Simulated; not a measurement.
# O8Cd2V2, a composed functional: a self-consistent calculation at fixed positions

Program: an electronic-structure code (development build), plane waves with its own PAW datasets. The cell is a known structure type with other elements put in, at an estimated volume. It was generated, and needn't be a real material.

## Input

Lengths are in Å, energies in eV and positions fractional. Keys for the starting density, mixing and convergence are left out.

```yaml
crystal:
  lattice:
    - [0.0, 5.05979011, 0.0]
    - [5.05979011, 0.0, 0.0]
    - [2.52989555, 2.52989555, -5.47573089]
  atoms:
    - { symbol: O, position: [0.235, 0.345, 0.81] }
    - { symbol: O, position: [0.095, 0.205, 0.31] }
    - { symbol: O, position: [0.955, 0.845, 0.81] }
    - { symbol: O, position: [0.595, 0.485, 0.31] }
    - { symbol: O, position: [0.515, 0.905, 0.69] }
    - { symbol: O, position: [0.655, 0.045, 0.19] }
    - { symbol: O, position: [0.795, 0.405, 0.69] }
    - { symbol: O, position: [0.155, 0.765, 0.19] }
    - { symbol: Cd, position: [0.5, 0.5, 0.0] }
    - { symbol: Cd, position: [0.25, 0.75, 0.5] }
    - { symbol: V, position: [0.0, 0.0, 0.0] }
    - { symbol: V, position: [0.75, 0.25, 0.5] }
kpoints:
  mp_grid: { grid: [4, 4, 4], shift: [0.0, 0.0, 0.0] }
magnetization:
  spin_polarized: false
scf:
  occupations: { method: fermi_dirac }
  lower_state_search: "off"
hamiltonian:
  pseudopotentials: { kind: paw }
  xc: { exchange: slater, correlation: lda }
basis:
  ecutwfc: 420
```

## Result

- Free energy: -26396.8260 eV per cell, -2199.7355 eV per atom (its zero depends on the PAW datasets)
- Energy extrapolated to zero smearing: -26396.6876 eV per cell
- Valence electrons: 114
- k-points at the start of the run: 14
- Spin: not polarised

Electrons near each atom are the smooth valence density's integral over a sphere (radii in Å: O 0.95, Cd 1.40, V 1.40). The spheres may overlap, only waves up to 11 Å⁻¹ are summed, and the values aren't ionic charges.

| Atom | Electrons |
|---|---|
| O 1 | 5.57 |
| O 2 | 5.57 |
| O 3 | 5.57 |
| O 4 | 5.57 |
| O 5 | 5.57 |
| O 6 | 5.57 |
| O 7 | 5.57 |
| O 8 | 5.57 |
| Cd 9 | 18.72 |
| Cd 10 | 18.72 |
| V 11 | 13.89 |
| V 12 | 13.89 |

Long-wave Fourier components of the smooth valence density, as its integral over the cell times exp(-iG·r), in electrons:

| h k l | d, Å | Re | Im |
|---|---|---|---|
| 0 1 0 | 4.593 | -4.41 | 4.41 |
| 0 1 1 | 4.593 | -4.41 | -4.41 |
| 1 0 0 | 4.593 | -4.41 | -4.41 |
| 1 0 1 | 4.593 | -4.41 | 4.41 |
| 1 1 0 | 2.995 | 43.0 | 0.00 |
| 1 1 2 | 2.995 | 43.0 | 0.00 |
| 1 -1 1 | 2.995 | 43.0 | 0.00 |
| 1 -1 -1 | 2.995 | 43.0 | 0.00 |
| 0 1 2 | 2.960 | -1.01 | 1.01 |
| 0 1 -1 | 2.960 | -1.01 | -1.01 |
| 1 0 2 | 2.960 | -1.01 | -1.01 |
| 1 0 -1 | 2.960 | -1.01 | 1.01 |
| 0 0 2 | 2.738 | 16.4 | 0.00 |
| 0 2 1 | 2.530 | 19.7 | 0.00 |

This state isn't known to be the ground state.
